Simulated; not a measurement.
# Ba4F10I2, PBE: a self-consistent calculation at fixed positions

Program: an electronic-structure code (development build), plane waves with its own PAW datasets. The cell is a known structure type with other elements put in, at an estimated volume. It was generated, and needn't be a real material.

## Input

Lengths are in Å, energies in eV and positions fractional. Keys for the starting density, mixing and convergence are left out.

```yaml
crystal:
  lattice:
    - [6.486346, 0.0, 0.0]
    - [3.243173, -7.091594, 0.0]
    - [0.0, 0.0, -6.741078]
  atoms:
    - { symbol: Ba, position: [0.7521, 0.4958, 0.75] }
    - { symbol: Ba, position: [0.2479, 0.5042, 0.25] }
    - { symbol: F, position: [0.3521, 0.7626, 0.9659] }
    - { symbol: F, position: [0.6479, 0.2374, 0.4659] }
    - { symbol: F, position: [0.1147, 0.2374, 0.0341] }
    - { symbol: F, position: [0.8853, 0.7626, 0.5341] }
    - { symbol: F, position: [0.6479, 0.2374, 0.0341] }
    - { symbol: F, position: [0.3521, 0.7626, 0.5341] }
    - { symbol: F, position: [0.8853, 0.7626, 0.9659] }
    - { symbol: F, position: [0.1147, 0.2374, 0.4659] }
    - { symbol: F, position: [0.2302, 0.5396, 0.75] }
    - { symbol: F, position: [0.7698, 0.4604, 0.25] }
    - { symbol: Ba, position: [0.5702, 0.8596, 0.25] }
    - { symbol: Ba, position: [0.4298, 0.1404, 0.75] }
    - { symbol: I, position: [0.0896, 0.8208, 0.75] }
    - { symbol: I, position: [0.9104, 0.1792, 0.25] }
kpoints:
  mp_grid: { grid: [3, 3, 3], shift: [0.0, 0.5, 0.5] }
magnetization:
  spin_polarized: false
scf:
  occupations: { method: fermi_dirac, width: 0.0129 }
  lower_state_search: "off"
hamiltonian:
  pseudopotentials: { kind: paw }
  xc: pbe
basis:
  ecutwfc: 420
```

## Result

- Free energy: -46910.7339 eV per cell, -2931.9209 eV per atom (its zero depends on the PAW datasets)
- Energy extrapolated to zero smearing: -46910.7314 eV per cell
- Valence electrons: 144
- k-points at the start of the run: 8
- Spin: not polarised

Electrons near each atom are the smooth valence density's integral over a sphere (radii in Å: Ba 1.40, F 0.96, I 1.40). The spheres may overlap, only waves up to 11 Å⁻¹ are summed, and the values aren't ionic charges.

| Atom | Electrons |
|---|---|
| Ba 1 | 7.28 |
| Ba 2 | 7.28 |
| F 3 | 6.71 |
| F 4 | 6.71 |
| F 5 | 6.71 |
| F 6 | 6.71 |
| F 7 | 6.71 |
| F 8 | 6.71 |
| F 9 | 6.71 |
| F 10 | 6.71 |
| F 11 | 6.76 |
| F 12 | 6.76 |
| Ba 13 | 7.37 |
| Ba 14 | 7.37 |
| I 15 | 15.31 |
| I 16 | 15.31 |

Long-wave Fourier components of the smooth valence density, as its integral over the cell times exp(-iG·r), in electrons:

| h k l | d, Å | Re | Im |
|---|---|---|---|
| 0 1 0 | 7.092 | -1.10 | 0.00 |
| 1 0 0 | 5.899 | 17.7 | 0.00 |
| 1 1 0 | 5.899 | 17.7 | 0.00 |
| 0 1 1 | 4.886 | -28.3 | 0.00 |
| 0 1 -1 | 4.886 | 28.3 | 0.00 |
| 1 0 1 | 4.439 | 20.6 | 0.00 |
| 1 0 -1 | 4.439 | -20.6 | 0.00 |
| 1 1 1 | 4.439 | -20.6 | 0.00 |
| 1 1 -1 | 4.439 | 20.6 | 0.00 |
| 1 2 0 | 3.821 | -12.5 | 0.00 |
| 1 -1 0 | 3.821 | -12.5 | 0.00 |
| 0 2 0 | 3.546 | -43.0 | 0.00 |
| 0 0 2 | 3.370 | -8.04 | 0.00 |
| 1 2 1 | 3.324 | -27.5 | 0.00 |

This state isn't known to be the ground state.
